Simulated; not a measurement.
# Cu2La2Se2O2, PBE: a self-consistent calculation at fixed positions

Program: an electronic-structure code (development build), plane waves with its own PAW datasets. The cell is disordered. It was generated, and needn't be a real material.

## Input

Lengths are in Å, energies in eV and positions fractional. Keys for the starting density, mixing and convergence are left out.

```yaml
crystal:
  lattice:
    - [4.70374, 0.48086, -0.144192]
    - [0.450875, 5.55357, 0.955472]
    - [-1.356631, 0.071077, 6.096658]
  atoms:
    - { symbol: Cu, position: [0.27985, 0.511515, 0.057514] }
    - { symbol: Cu, position: [0.849992, 0.329728, 0.852903] }
    - { symbol: La, position: [0.235927, 0.433752, 0.550512] }
    - { symbol: La, position: [0.286881, 0.977084, 0.242342] }
    - { symbol: Se, position: [0.597464, 0.749852, 0.873441] }
    - { symbol: Se, position: [0.816244, 0.1026, 0.522331] }
    - { symbol: O, position: [0.765982, 0.680151, 0.226527] }
    - { symbol: O, position: [0.128638, 0.804058, 0.753348] }
kpoints:
  mp_grid: { grid: [4, 4, 3], shift: [0.0, 0.5, 0.5] }
magnetization:
  spin_polarized: false
scf:
  occupations: { method: fermi_dirac }
  lower_state_search: "off"
hamiltonian:
  pseudopotentials: { kind: paw }
  xc: pbe
basis:
  ecutwfc: 420
```

## Result

- Free energy: -37823.0105 eV per cell, -4727.8763 eV per atom (its zero depends on the PAW datasets)
- Energy extrapolated to zero smearing: -37822.9362 eV per cell
- Valence electrons: 104
- k-points at the start of the run: 24
- Spin: not polarised

Electrons near each atom are the smooth valence density's integral over a sphere (radii in Å: Cu 1.40, La 1.40, Se 1.40, O 0.95). The spheres may overlap, only waves up to 11 Å⁻¹ are summed, and the values aren't ionic charges.

| Atom | Electrons |
|---|---|
| Cu 1 | 18.47 |
| Cu 2 | 18.50 |
| La 3 | 8.25 |
| La 4 | 8.23 |
| Se 5 | 15.03 |
| Se 6 | 15.14 |
| O 7 | 5.51 |
| O 8 | 5.54 |

Long-wave Fourier components of the smooth valence density, as its integral over the cell times exp(-iG·r), in electrons:

| h k l | d, Å | Re | Im |
|---|---|---|---|
| 0 0 1 | 5.920 | 16.5 | 14.3 |
| 0 1 0 | 5.442 | -14.5 | -0.38 |
| 0 1 1 | 4.508 | -19.7 | 9.28 |
| 1 0 0 | 4.472 | 4.49 | 5.29 |
| 1 0 -1 | 4.175 | 8.45 | -14.1 |
| 1 1 0 | 3.907 | 11.1 | -3.34 |
| 0 1 -1 | 3.642 | -29.2 | 13.3 |
| 1 1 -1 | 3.410 | -18.3 | -20.3 |
| 1 -1 -1 | 3.222 | 7.03 | 18.1 |
| 1 0 1 | 3.167 | -24.3 | -1.82 |
| 1 -1 0 | 3.130 | -7.46 | 30.4 |
| 1 1 1 | 3.130 | 7.42 | -1.73 |
| 0 0 2 | 2.960 | 7.52 | 8.40 |
| 0 1 2 | 2.866 | -5.98 | -8.93 |

This state isn't known to be the ground state.
